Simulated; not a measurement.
# Cd2Pd6O8, PBE: a self-consistent calculation at fixed positions

Program: an electronic-structure code (development build), plane waves with its own PAW datasets. The cell is a slab in vacuum. It was generated, and needn't be a real material.

## Input

Lengths are in Å, energies in eV and positions fractional. Keys for the starting density, mixing and convergence are left out.

```yaml
crystal:
  lattice:
    - [5.89958, 0.0, 0.0]
    - [0.005775, -5.655128, 0.0]
    - [0.0, 0.0, 17.36672]
  atoms:
    - { symbol: Cd, position: [0.021104, 0.015186, 0.209514] }
    - { symbol: Cd, position: [0.498594, 0.500427, 0.046591] }
    - { symbol: Pd, position: [0.268304, 0.495265, 0.212139] }
    - { symbol: Pd, position: [0.48982, 0.010531, 0.126257] }
    - { symbol: Pd, position: [0.72312, 0.517224, 0.204837] }
    - { symbol: Pd, position: [0.508525, 0.021206, 0.303665] }
    - { symbol: Pd, position: [0.00295, 0.753524, 0.039365] }
    - { symbol: Pd, position: [0.025266, 0.255487, 0.047307] }
    - { symbol: O, position: [0.236451, 0.247618, 0.296246] }
    - { symbol: O, position: [0.248161, 0.745901, 0.129064] }
    - { symbol: O, position: [0.749448, 0.254266, 0.128023] }
    - { symbol: O, position: [0.741986, 0.767013, 0.293917] }
    - { symbol: O, position: [0.749231, 0.760433, 0.1281] }
    - { symbol: O, position: [0.747319, 0.256702, 0.306303] }
    - { symbol: O, position: [0.259385, 0.745552, 0.296996] }
    - { symbol: O, position: [0.249873, 0.253317, 0.132072] }
kpoints:
  mp_grid: { grid: [3, 3, 1], shift: [0.5, 0.5, 0.0] }
magnetization:
  spin_polarized: false
scf:
  occupations: { method: fermi_dirac }
  lower_state_search: "off"
hamiltonian:
  pseudopotentials: { kind: paw }
  xc: pbe
basis:
  ecutwfc: 420
```

## Result

- Free energy: -62866.4693 eV per cell, -3929.1543 eV per atom (its zero depends on the PAW datasets)
- Energy extrapolated to zero smearing: -62866.1933 eV per cell
- Valence electrons: 196
- k-points at the start of the run: 5
- Spin: not polarised

Electrons near each atom are the smooth valence density's integral over a sphere (radii in Å: Cd 1.40, Pd 1.40, O 0.95). The spheres may overlap, only waves up to 11 Å⁻¹ are summed, and the values aren't ionic charges.

| Atom | Electrons |
|---|---|
| Cd 1 | 18.54 |
| Cd 2 | 18.54 |
| Pd 3 | 17.58 |
| Pd 4 | 17.49 |
| Pd 5 | 17.46 |
| Pd 6 | 17.38 |
| Pd 7 | 17.09 |
| Pd 8 | 17.22 |
| O 9 | 5.48 |
| O 10 | 5.60 |
| O 11 | 5.60 |
| O 12 | 5.45 |
| O 13 | 5.62 |
| O 14 | 5.42 |
| O 15 | 5.43 |
| O 16 | 5.72 |

Long-wave Fourier components of the smooth valence density, as its integral over the cell times exp(-iG·r), in electrons:

| h k l | d, Å | Re | Im |
|---|---|---|---|
| 0 0 1 | 17.367 | 82.7 | -138 |
| 0 0 2 | 8.683 | -34.8 | -70.1 |
| 1 0 0 | 5.900 | -4.73 | -5.59 |
| 0 0 3 | 5.789 | 1.15 | -5.13 |
| 0 1 0 | 5.655 | -0.26 | -3.48 |
| 1 0 1 | 5.586 | 7.18 | 6.22 |
| 1 0 -1 | 5.586 | 14.1 | -13.9 |
| 0 1 1 | 5.377 | -18.3 | -6.83 |
| 0 1 -1 | 5.377 | -10.8 | 8.09 |
| 1 0 2 | 4.880 | 9.37 | -6.18 |
| 1 0 -2 | 4.880 | 15.9 | 6.86 |
| 0 1 2 | 4.739 | -15.4 | 12.8 |
| 0 1 -2 | 4.739 | -14.5 | -7.72 |
| 0 0 4 | 4.342 | 17.6 | -32.6 |

This state isn't known to be the ground state.
